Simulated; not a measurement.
# LiBr, PBE: a self-consistent calculation at fixed positions

Program: an electronic-structure code (development build), plane waves with its own PAW datasets. The cell is a known structure type with other elements put in, at an estimated volume. It was generated, and needn't be a real material.

## Input

Lengths are in Å, energies in eV and positions fractional. Keys for the starting density, mixing and convergence are left out.

```yaml
crystal:
  lattice:
    - [0.0, 2.673059, 2.673059]
    - [2.673059, 0.0, 2.673059]
    - [2.673059, 2.673059, 0.0]
  atoms:
    - { symbol: Li, position: [0.0, 0.0, 0.0] }
    - { symbol: Br, position: [0.5, 0.5, 0.5] }
kpoints:
  mp_grid: { grid: [6, 6, 6], shift: [0.0, 0.0, 0.0] }
magnetization:
  spin_polarized: false
scf:
  occupations: { method: fermi_dirac }
  lower_state_search: "off"
hamiltonian:
  pseudopotentials: { kind: paw }
  xc: pbe
basis:
  ecutwfc: 420
```

## Result

- Free energy: -2990.9290 eV per cell, -1495.4645 eV per atom (its zero depends on the PAW datasets)
- Energy extrapolated to zero smearing: -2990.9290 eV per cell
- Valence electrons: 10
- k-points at the start of the run: 16
- Spin: not polarised

Electrons near each atom are the smooth valence density's integral over a sphere (radii in Å: Li 1.40, Br 1.40). The spheres may overlap, only waves up to 11 Å⁻¹ are summed, and the values aren't ionic charges.

| Atom | Electrons |
|---|---|
| Li 1 | 2.66 |
| Br 2 | 6.17 |

Long-wave Fourier components of the smooth valence density, as its integral over the cell times exp(-iG·r), in electrons:

| h k l | d, Å | Re | Im |
|---|---|---|---|
| 1 1 1 | 3.087 | -1.21 | 0.00 |
| 0 1 0 | 3.087 | -1.21 | 0.00 |
| 1 0 0 | 3.087 | -1.21 | 0.00 |
| 0 0 1 | 3.087 | -1.21 | 0.00 |
| 0 1 1 | 2.673 | 3.96 | 0.00 |
| 1 0 1 | 2.673 | 3.96 | 0.00 |
| 1 1 0 | 2.673 | 3.96 | 0.00 |
| 1 1 2 | 1.890 | 1.96 | 0.00 |
| 1 2 1 | 1.890 | 1.96 | 0.00 |
| 1 -1 0 | 1.890 | 1.96 | 0.00 |
| 2 1 1 | 1.890 | 1.96 | 0.00 |
| 0 1 -1 | 1.890 | 1.96 | 0.00 |
| 1 0 -1 | 1.890 | 1.96 | 0.00 |
| 0 2 1 | 1.612 | 1.30 | 0.00 |

This state isn't known to be the ground state.
